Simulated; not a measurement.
# Br2O2Sc2, PBE: a self-consistent calculation at fixed positions

Program: an electronic-structure code (development build), plane waves with its own PAW datasets. The cell is strained, with displaced atoms. It was generated, and needn't be a real material.

## Input

Lengths are in Å, energies in eV and positions fractional. Keys for the starting density, mixing and convergence are left out.

```yaml
crystal:
  lattice:
    - [3.623331, -0.009898, 0.09697]
    - [-0.011023, 4.105857, -0.018906]
    - [0.237612, -0.041596, 8.475875]
  atoms:
    - { symbol: Br, position: [0.233705, 0.232624, 0.165705] }
    - { symbol: Br, position: [0.762617, 0.751662, 0.827578] }
    - { symbol: O, position: [0.755622, 0.757616, 0.478454] }
    - { symbol: O, position: [0.266332, 0.228607, 0.526402] }
    - { symbol: Sc, position: [0.756169, 0.276224, 0.40251] }
    - { symbol: Sc, position: [0.239461, 0.754238, 0.608503] }
kpoints:
  mp_grid: { grid: [5, 5, 2], shift: [0.0, 0.0, 0.0] }
magnetization:
  spin_polarized: false
scf:
  occupations: { method: fermi_dirac, width: 0.0134 }
  lower_state_search: "off"
hamiltonian:
  pseudopotentials: { kind: paw }
  xc: pbe
basis:
  ecutwfc: 420
```

## Result

- Free energy: -10984.1418 eV per cell, -1830.6903 eV per atom (its zero depends on the PAW datasets)
- Energy extrapolated to zero smearing: -10984.1418 eV per cell
- Valence electrons: 48
- k-points at the start of the run: 26
- Spin: not polarised

Electrons near each atom are the smooth valence density's integral over a sphere (radii in Å: Br 1.40, O 0.95, Sc 1.40). The spheres may overlap, only waves up to 11 Å⁻¹ are summed, and the values aren't ionic charges.

| Atom | Electrons |
|---|---|
| Br 1 | 6.12 |
| Br 2 | 6.17 |
| O 3 | 5.74 |
| O 4 | 5.74 |
| Sc 5 | 9.85 |
| Sc 6 | 9.87 |

Long-wave Fourier components of the smooth valence density, as the integral over the cell of the density times exp(-iG·r), in electrons:

| h k l | d, Å | Re | Im |
|---|---|---|---|
| 0 0 1 | 8.466 | -21.2 | 0.83 |
| 0 0 2 | 4.233 | 9.58 | -0.85 |
| 0 1 0 | 4.106 | 0.42 | 0.18 |
| 0 1 -1 | 3.708 | 14.3 | -0.53 |
| 0 1 1 | 3.681 | -13.9 | 0.56 |
| 1 0 0 | 3.619 | 1.17 | 0.04 |
| 1 0 1 | 3.396 | 3.57 | -0.51 |
| 1 0 -1 | 3.264 | -3.53 | -0.41 |
| 0 1 -2 | 2.961 | -4.33 | 0.58 |
| 0 1 2 | 2.934 | 4.89 | -2.37 |
| 1 0 2 | 2.828 | -18.7 | 0.68 |
| 0 0 3 | 2.822 | -8.66 | -0.41 |
| 1 -1 0 | 2.722 | 1.60 | -2.40 |
| 1 1 0 | 2.708 | -1.66 | -0.99 |

This state isn't known to be the ground state.
